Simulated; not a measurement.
# Ti2In2Au4Be2Li2Sb2, r2SCAN: a self-consistent calculation at fixed positions

Program: an electronic-structure code (development build), plane waves with its own PAW datasets. The cell is a stack of two films. It was generated, and needn't be a real material.

## Input

Lengths are in Å, energies in eV and positions fractional. Keys for the starting density, mixing and convergence are left out.

```yaml
crystal:
  lattice:
    - [4.300161, 0.009351, 0.012509]
    - [-2.158179, -3.740913, -0.003795]
    - [0.043366, -0.009846, 15.020806]
  atoms:
    - { symbol: Ti, position: [0.622427, 0.787628, 0.242144] }
    - { symbol: Ti, position: [0.291328, 0.110988, 0.514344] }
    - { symbol: In, position: [0.273025, 0.121856, 0.108811] }
    - { symbol: In, position: [0.977671, 0.471148, 0.376141] }
    - { symbol: Au, position: [0.971305, 0.44518, 0.16553] }
    - { symbol: Au, position: [0.605691, 0.767341, 0.451089] }
    - { symbol: Au, position: [0.604624, 0.789372, 0.038196] }
    - { symbol: Au, position: [0.275495, 0.101397, 0.310443] }
    - { symbol: Be, position: [0.492692, 0.892607, 0.590108] }
    - { symbol: Be, position: [0.16666, 0.2114, 0.794956] }
    - { symbol: Li, position: [0.867666, 0.593048, 0.655452] }
    - { symbol: Li, position: [0.861146, 0.580364, 0.850013] }
    - { symbol: Sb, position: [0.516372, 0.916193, 0.748357] }
    - { symbol: Sb, position: [0.179038, 0.232446, 0.941132] }
kpoints:
  mp_grid: { grid: [5, 5, 2], shift: [0.0, 0.0, 0.5] }
magnetization:
  spin_polarized: false
scf:
  occupations: { method: gaussian, width: 0.0112 }
  lower_state_search: "off"
hamiltonian:
  pseudopotentials: { kind: paw }
  xc: r2scan
basis:
  ecutwfc: 500
```

## Result

- Free energy: -82479.8242 eV per cell, -5891.4160 eV per atom (its zero depends on the PAW datasets)
- Energy extrapolated to zero smearing: -82479.8240 eV per cell
- Valence electrons: 166
- k-points at the start of the run: 25
- Spin: not polarised

Electrons near each atom are the smooth valence density's integral over a sphere (radii in Å: Ti 1.40, In 1.40, Au 1.40, Be 1.31, Li 1.40, Sb 1.40). The spheres may overlap, only waves up to 11 Å⁻¹ are summed, and the values aren't ionic charges.

| Atom | Electrons |
|---|---|
| Ti 1 | 10.90 |
| Ti 2 | 10.98 |
| In 3 | 11.91 |
| In 4 | 11.80 |
| Au 5 | 18.20 |
| Au 6 | 18.19 |
| Au 7 | 18.09 |
| Au 8 | 18.19 |
| Be 9 | 2.48 |
| Be 10 | 2.00 |
| Li 11 | 2.74 |
| Li 12 | 2.81 |
| Sb 13 | 13.30 |
| Sb 14 | 13.47 |

Long-wave Fourier components of the smooth valence density, as its integral over the cell times exp(-iG·r), in electrons:

| h k l | d, Å | Re | Im |
|---|---|---|---|
| 0 0 1 | 15.021 | 5.05 | -43.4 |
| 0 0 2 | 7.510 | 5.04 | 4.29 |
| 0 0 3 | 5.007 | -2.57 | -20.6 |
| 0 0 4 | 3.755 | 13.1 | 4.55 |
| 0 1 0 | 3.736 | 16.7 | 6.00 |
| 1 -1 0 | 3.734 | 10.1 | 13.3 |
| 1 0 0 | 3.720 | -14.7 | -10.1 |
| 1 -1 1 | 3.627 | 2.59 | 7.72 |
| 0 1 1 | 3.627 | -6.98 | -0.25 |
| 0 1 -1 | 3.625 | -0.20 | -15.0 |
| 1 -1 -1 | 3.620 | 9.97 | 15.2 |
| 1 0 1 | 3.616 | 3.68 | -11.5 |
| 1 0 -1 | 3.606 | 10.5 | 7.98 |
| 1 -1 2 | 3.349 | 25.5 | 19.4 |

This state isn't known to be the ground state.
